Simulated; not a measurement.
# Ge10Mg20, r2SCAN: a self-consistent calculation at fixed positions

Program: an electronic-structure code (development build), plane waves with its own PAW datasets. The cell is a slab in vacuum. It was generated, and needn't be a real material.

## Input

Lengths are in Å, energies in eV and positions fractional. Keys for the starting density, mixing and convergence are left out.

```yaml
crystal:
  lattice:
    - [4.684032, 0.0, 0.0]
    - [-0.007776, -6.559812, 0.0]
    - [0.0, 0.0, 33.552023]
  atoms:
    - { symbol: Ge, position: [0.752334, 0.242636, 0.0359] }
    - { symbol: Ge, position: [0.243817, 0.750469, 0.103318] }
    - { symbol: Ge, position: [0.751193, 0.250157, 0.17357] }
    - { symbol: Ge, position: [0.259959, 0.767229, 0.246185] }
    - { symbol: Ge, position: [0.758581, 0.254776, 0.313713] }
    - { symbol: Ge, position: [0.264813, 0.758615, 0.38295] }
    - { symbol: Ge, position: [0.765393, 0.24981, 0.453099] }
    - { symbol: Ge, position: [0.26251, 0.762023, 0.523685] }
    - { symbol: Ge, position: [0.759216, 0.266906, 0.592] }
    - { symbol: Ge, position: [0.259009, 0.768668, 0.66304] }
    - { symbol: Mg, position: [0.252834, 0.490279, 0.035069] }
    - { symbol: Mg, position: [0.759525, 0.997266, 0.104183] }
    - { symbol: Mg, position: [0.251175, 0.508319, 0.174347] }
    - { symbol: Mg, position: [0.751575, 0.996375, 0.245364] }
    - { symbol: Mg, position: [0.263211, 0.504484, 0.314397] }
    - { symbol: Mg, position: [0.757977, 0.011654, 0.384493] }
    - { symbol: Mg, position: [0.259307, 0.512955, 0.453442] }
    - { symbol: Mg, position: [0.765266, 0.017004, 0.523978] }
    - { symbol: Mg, position: [0.260523, 0.500529, 0.593322] }
    - { symbol: Mg, position: [0.771978, 0.006617, 0.662947] }
    - { symbol: Mg, position: [0.247641, 0.000672, 0.034727] }
    - { symbol: Mg, position: [0.758429, 0.502424, 0.105742] }
    - { symbol: Mg, position: [0.258796, 0.999899, 0.17332] }
    - { symbol: Mg, position: [0.751551, 0.506018, 0.243996] }
    - { symbol: Mg, position: [0.254862, 0.015404, 0.313593] }
    - { symbol: Mg, position: [0.76181, 0.507451, 0.382133] }
    - { symbol: Mg, position: [0.248813, 0.018197, 0.453715] }
    - { symbol: Mg, position: [0.771792, 0.514252, 0.523066] }
    - { symbol: Mg, position: [0.260287, 0.010372, 0.594427] }
    - { symbol: Mg, position: [0.758901, 0.512888, 0.664601] }
kpoints:
  mp_grid: { grid: [4, 3, 1], shift: [0.0, 0.5, 0.0] }
magnetization:
  spin_polarized: false
scf:
  occupations: { method: fermi_dirac }
  lower_state_search: "off"
hamiltonian:
  pseudopotentials: { kind: paw }
  xc: r2scan
basis:
  ecutwfc: 500
```

## Result

- Free energy: -81562.4667 eV per cell, -2718.7489 eV per atom (its zero depends on the PAW datasets)
- Energy extrapolated to zero smearing: -81562.4346 eV per cell
- Valence electrons: 340
- k-points at the start of the run: 7
- Spin: not polarised

Electrons near each atom are the smooth valence density's integral over a sphere (radii in Å: Ge 1.40, Mg 1.40). The spheres may overlap, only waves up to 11 Å⁻¹ are summed, and the values aren't ionic charges.

| Atom | Electrons |
|---|---|
| Ge 1 | 12.87 |
| Ge 2 | 12.99 |
| Ge 3 | 12.98 |
| Ge 4 | 13.01 |
| Ge 5 | 13.02 |
| Ge 6 | 12.99 |
| Ge 7 | 13.01 |
| Ge 8 | 12.98 |
| Ge 9 | 12.99 |
| Ge 10 | 12.87 |
| Mg 11 | 8.69 |
| Mg 12 | 8.79 |
| Mg 13 | 8.74 |
| Mg 14 | 8.79 |
| Mg 15 | 8.77 |
| Mg 16 | 8.77 |
| Mg 17 | 8.74 |
| Mg 18 | 8.76 |
| Mg 19 | 8.77 |
| Mg 20 | 8.71 |
| Mg 21 | 8.71 |
| Mg 22 | 8.78 |
| Mg 23 | 8.75 |
| Mg 24 | 8.74 |
| Mg 25 | 8.78 |
| Mg 26 | 8.76 |
| Mg 27 | 8.79 |
| Mg 28 | 8.76 |
| Mg 29 | 8.77 |
| Mg 30 | 8.67 |

Long-wave Fourier components of the smooth valence density, as its integral over the cell times exp(-iG·r), in electrons:

| h k l | d, Å | Re | Im |
|---|---|---|---|
| 0 0 1 | 33.552 | -73.5 | -103 |
| 0 0 2 | 16.776 | 23.8 | -70.4 |
| 0 0 3 | 11.184 | 15.9 | -5.15 |
| 0 0 4 | 8.388 | -20.6 | -17.5 |
| 0 0 5 | 6.710 | -1.31 | -34.3 |
| 0 1 0 | 6.560 | 3.44 | -0.91 |
| 0 1 1 | 6.438 | -6.76 | -8.61 |
| 0 1 -1 | 6.438 | 6.13 | -7.33 |
| 0 1 2 | 6.109 | 4.55 | -15.0 |
| 0 1 -2 | 6.109 | -5.22 | -13.9 |
| 0 1 3 | 5.658 | 4.86 | -1.72 |
| 0 1 -3 | 5.658 | -2.62 | -0.76 |
| 0 0 6 | 5.592 | 13.5 | -8.77 |
| 0 1 4 | 5.167 | -8.52 | -5.29 |

This state isn't known to be the ground state.
